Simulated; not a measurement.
# Li6Hg2, revPBE: a self-consistent calculation at fixed positions

Program: an electronic-structure code (development build), plane waves with its own PAW datasets. The cell is disordered. It was generated, and needn't be a real material.

## Input

Lengths are in Å, energies in eV and positions fractional. Keys for the starting density, mixing and convergence are left out.

```yaml
crystal:
  lattice:
    - [5.55887, -0.734713, -0.123474]
    - [0.957346, 4.948875, -0.614023]
    - [-1.03664, 0.497688, 5.644481]
  atoms:
    - { symbol: Li, position: [0.765725, 0.674609, 0.076071] }
    - { symbol: Li, position: [0.772039, 0.150137, 0.879427] }
    - { symbol: Li, position: [0.250786, 0.997958, 0.896177] }
    - { symbol: Li, position: [0.355887, 0.401182, 0.644729] }
    - { symbol: Hg, position: [0.879123, 0.563222, 0.634818] }
    - { symbol: Hg, position: [0.976836, 0.025022, 0.438266] }
    - { symbol: Li, position: [0.542981, 0.288864, 0.247765] }
    - { symbol: Li, position: [0.467432, 0.886424, 0.513728] }
kpoints:
  mp_grid: { grid: [4, 4, 3], shift: [0.0, 0.0, 0.0] }
magnetization:
  spin_polarized: false
scf:
  occupations: { method: tetrahedron }
  lower_state_search: "off"
hamiltonian:
  pseudopotentials: { kind: paw }
  xc: revpbe
basis:
  ecutwfc: 420
```

## Result

- Free energy: -28879.6664 eV per cell, -3609.9583 eV per atom (its zero depends on the PAW datasets)
- Valence electrons: 58
- k-points at the start of the run: 26
- Spin: not polarised

Electrons near each atom are the smooth valence density's integral over a sphere (radii in Å: Li 1.40, Hg 1.40). The spheres may overlap, only waves up to 11 Å⁻¹ are summed, and the values aren't ionic charges.

| Atom | Electrons |
|---|---|
| Li 1 | 2.57 |
| Li 2 | 2.63 |
| Li 3 | 2.54 |
| Li 4 | 2.62 |
| Hg 5 | 18.63 |
| Hg 6 | 18.63 |
| Li 7 | 2.59 |
| Li 8 | 2.65 |

Long-wave Fourier components of the smooth valence density, as its integral over the cell times exp(-iG·r), in electrons:

| h k l | d, Å | Re | Im |
|---|---|---|---|
| 0 0 1 | 5.621 | -25.5 | 8.20 |
| 1 0 0 | 5.476 | 23.7 | 15.0 |
| 0 1 0 | 5.060 | 3.10 | 1.93 |
| 1 0 -1 | 4.407 | -14.3 | -9.59 |
| 0 1 -1 | 3.871 | 0.94 | 12.2 |
| 1 1 0 | 3.810 | 0.68 | -4.98 |
| 0 1 1 | 3.659 | -7.52 | -15.4 |
| 1 -1 0 | 3.629 | 8.18 | -11.0 |
| 1 0 1 | 3.569 | -20.7 | -2.18 |
| 1 1 -1 | 3.470 | -7.63 | 16.3 |
| 1 -1 -1 | 3.194 | -15.2 | 10.7 |
| 1 -1 1 | 2.922 | 0.70 | -6.83 |
| 1 1 1 | 2.911 | 0.66 | -10.1 |
| 0 0 2 | 2.811 | 7.95 | -3.48 |

This state isn't known to be the ground state.
